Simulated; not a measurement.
# Ba2CoO6As, r2SCAN: a self-consistent calculation at fixed positions

Program: an electronic-structure code (development build), plane waves with its own PAW datasets. The cell is a crystal's, with a point defect. It was generated, and needn't be a real material.

## Input

Lengths are in Å, energies in eV and positions fractional. Keys for the starting density, mixing and convergence are left out.

```yaml
crystal:
  lattice:
    - [0.032854, 4.046917, 3.974275]
    - [3.976164, 0.040103, 3.967027]
    - [4.07997, 4.143474, -0.063703]
  atoms:
    - { symbol: Ba, position: [0.25129, 0.25223, 0.253039] }
    - { symbol: Ba, position: [0.75125, 0.754083, 0.744377] }
    - { symbol: Co, position: [0.009612, 0.997636, 0.005421] }
    - { symbol: O, position: [0.743766, 0.260654, 0.258953] }
    - { symbol: O, position: [0.249614, 0.729432, 0.270004] }
    - { symbol: O, position: [0.255112, 0.75868, 0.722273] }
    - { symbol: O, position: [0.743146, 0.255459, 0.725372] }
    - { symbol: O, position: [0.264092, 0.273258, 0.722173] }
    - { symbol: O, position: [0.747156, 0.745723, 0.260929] }
    - { symbol: As, position: [0.501026, 0.494173, 0.50153] }
kpoints:
  mp_grid: { grid: [4, 4, 4], shift: [0.5, 0.5, 0.0] }
magnetization:
  spin_polarized: false
scf:
  occupations: { method: fermi_dirac, width: 0.1214 }
  lower_state_search: "off"
hamiltonian:
  pseudopotentials: { kind: paw }
  xc: r2scan
basis:
  ecutwfc: 500
```

## Result

- Free energy: -25339.8696 eV per cell, -2533.9870 eV per atom (its zero depends on the PAW datasets)
- Energy extrapolated to zero smearing: -25339.7640 eV per cell
- Valence electrons: 88
- k-points at the start of the run: 32
- Spin: not polarised

Electrons near each atom are the smooth valence density's integral over a sphere (radii in Å: Ba 1.40, Co 1.39, O 0.95, As 1.40). The spheres may overlap, only waves up to 11 Å⁻¹ are summed, and the values aren't ionic charges.

| Atom | Electrons |
|---|---|
| Ba 1 | 7.40 |
| Ba 2 | 7.40 |
| Co 3 | 16.36 |
| O 4 | 5.69 |
| O 5 | 5.67 |
| O 6 | 5.67 |
| O 7 | 5.68 |
| O 8 | 5.73 |
| O 9 | 5.65 |
| As 10 | 15.15 |

Long-wave Fourier components of the smooth valence density, as its integral over the cell times exp(-iG·r), in electrons:

| h k l | d, Å | Re | Im |
|---|---|---|---|
| 0 0 1 | 4.754 | -1.99 | -0.55 |
| 1 1 1 | 4.654 | 0.72 | -1.45 |
| 1 0 0 | 4.606 | 1.28 | -0.77 |
| 0 1 0 | 4.594 | 0.68 | -0.21 |
| 1 0 1 | 4.073 | 25.1 | -1.07 |
| 0 1 1 | 4.010 | 25.1 | 0.76 |
| 1 1 0 | 4.002 | 25.1 | 1.12 |
| 1 1 2 | 2.907 | 19.6 | -2.67 |
| 0 1 -1 | 2.874 | 19.4 | 0.53 |
| 1 0 -1 | 2.857 | 19.2 | 0.94 |
| 2 1 1 | 2.835 | 18.8 | -1.95 |
| 1 -1 0 | 2.811 | 18.7 | -1.39 |
| 1 2 1 | 2.808 | 18.7 | 2.05 |
| 1 0 2 | 2.485 | 2.13 | -1.37 |

This state isn't known to be the ground state.
